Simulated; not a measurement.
# Se3, PBE: a self-consistent calculation at fixed positions

Program: an electronic-structure code (development build), plane waves with its own PAW datasets. The cell is a known structure type with other elements put in, at an estimated volume. It was generated, and needn't be a real material.

## Input

Lengths are in Å, energies in eV and positions fractional. Keys for the starting density, mixing and convergence are left out.

```yaml
crystal:
  lattice:
    - [4.067829, 0.0, 0.0]
    - [-2.033914, 3.522844, 0.0]
    - [0.0, 0.0, 5.40521]
  atoms:
    - { symbol: Se, position: [0.7364, 0.0, 0.3333] }
    - { symbol: Se, position: [0.0, 0.7364, 0.66663] }
    - { symbol: Se, position: [0.2636, 0.2636, 0.99997] }
kpoints:
  mp_grid: { grid: [5, 5, 4], shift: [0.0, 0.0, 0.5] }
magnetization:
  spin_polarized: false
scf:
  occupations: { method: fermi_dirac }
  lower_state_search: "off"
hamiltonian:
  pseudopotentials: { kind: paw }
  xc: pbe
basis:
  ecutwfc: 420
```

## Result

- Free energy: -16407.0166 eV per cell, -5469.0055 eV per atom (its zero depends on the PAW datasets)
- Energy extrapolated to zero smearing: -16407.0152 eV per cell
- Valence electrons: 48
- k-points at the start of the run: 14
- Spin: not polarised

Electrons near each atom are the smooth valence density's integral over a sphere (radii in Å: Se 1.40). The spheres may overlap, only waves up to 11 Å⁻¹ are summed, and the values aren't ionic charges.

| Atom | Electrons |
|---|---|
| Se 1 | 14.75 |
| Se 2 | 14.75 |
| Se 3 | 14.75 |

Long-wave Fourier components of the smooth valence density, as its integral over the cell times exp(-iG·r), in electrons:

| h k l | d, Å | Re | Im |
|---|---|---|---|
| 1 0 0 | 3.523 | 9.77 | 0.00 |
| 1 -1 0 | 3.523 | 9.77 | 0.00 |
| 0 1 0 | 3.523 | 9.77 | 0.00 |
| 0 1 1 | 2.951 | -15.0 | -26.0 |
| 0 1 -1 | 2.951 | 3.40 | -5.89 |
| 1 0 1 | 2.951 | 3.40 | -5.89 |
| 1 0 -1 | 2.951 | -15.0 | -26.0 |
| 1 -1 1 | 2.951 | 30.0 | 0.01 |
| 1 -1 -1 | 2.951 | -6.81 | 0.00 |
| 1 0 2 | 2.144 | -11.7 | -20.3 |
| 1 0 -2 | 2.144 | 2.74 | -4.75 |
| 1 -1 2 | 2.144 | -5.49 | 0.00 |
| 1 -1 -2 | 2.144 | 23.4 | -0.01 |
| 0 1 2 | 2.144 | 2.75 | -4.75 |

This state isn't known to be the ground state.
